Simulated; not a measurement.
# NiRh2Cl2, a composed functional: a self-consistent calculation at fixed positions

Program: an electronic-structure code (development build), plane waves with its own PAW datasets. The cell is a known structure type with other elements put in, at an estimated volume. It was generated, and needn't be a real material.

## Input

Lengths are in Å, energies in eV and positions fractional. Keys for the starting density, mixing and convergence are left out.

```yaml
crystal:
  lattice:
    - [4.05710646, 4.11205224, 0.0]
    - [4.05710646, -4.11205224, 0.0]
    - [0.0, 0.0, -3.92840299]
  atoms:
    - { symbol: Ni, position: [0.0, 0.0, 0.0] }
    - { symbol: Rh, position: [0.25, 0.75, 0.0] }
    - { symbol: Rh, position: [0.75, 0.25, 0.0] }
    - { symbol: Cl, position: [0.226, 0.226, 0.5] }
    - { symbol: Cl, position: [0.774, 0.774, 0.5] }
kpoints:
  mp_grid: { grid: [3, 3, 5], shift: [0.0, 0.0, 0.0] }
magnetization:
  spin_polarized: false
scf:
  occupations: { method: gaussian, width: 0.0145 }
  lower_state_search: "off"
hamiltonian:
  pseudopotentials: { kind: paw }
  xc: { exchange: { rpbe: 0.73, slater: 0.27 }, correlation: lda }
basis:
  ecutwfc: 420
```

## Result

- Free energy: -20836.7902 eV per cell, -4167.3580 eV per atom (its zero depends on the PAW datasets)
- Energy extrapolated to zero smearing: -20836.7892 eV per cell
- Valence electrons: 66
- k-points at the start of the run: 12
- Spin: not polarised

Electrons near each atom are the smooth valence density's integral over a sphere (radii in Å: Ni 1.38, Rh 1.40, Cl 1.28). The spheres may overlap, only waves up to 11 Å⁻¹ are summed, and the values aren't ionic charges.

| Atom | Electrons |
|---|---|
| Ni 1 | 18.19 |
| Rh 2 | 16.02 |
| Rh 3 | 16.02 |
| Cl 4 | 6.09 |
| Cl 5 | 6.09 |

Long-wave Fourier components of the smooth valence density, as its integral over the cell times exp(-iG·r), in electrons:

| h k l | d, Å | Re | Im |
|---|---|---|---|
| 0 1 0 | 5.776 | 18.3 | 0.00 |
| 1 0 0 | 5.776 | 18.3 | 0.00 |
| 1 -1 0 | 4.112 | -1.26 | 0.00 |
| 1 1 0 | 4.057 | 31.8 | 0.00 |
| 0 0 1 | 3.928 | 31.0 | 0.00 |
| 0 1 1 | 3.248 | 13.0 | 0.00 |
| 0 1 -1 | 3.248 | 13.0 | 0.00 |
| 1 0 1 | 3.248 | 13.0 | 0.00 |
| 1 0 -1 | 3.248 | 13.0 | 0.00 |
| 0 2 0 | 2.888 | -13.9 | 0.00 |
| 2 0 0 | 2.888 | -13.9 | 0.00 |
| 1 -1 1 | 2.841 | -13.8 | 0.00 |
| 1 -1 -1 | 2.841 | -13.8 | 0.00 |
| 1 1 1 | 2.822 | 39.7 | 0.00 |

This state isn't known to be the ground state.
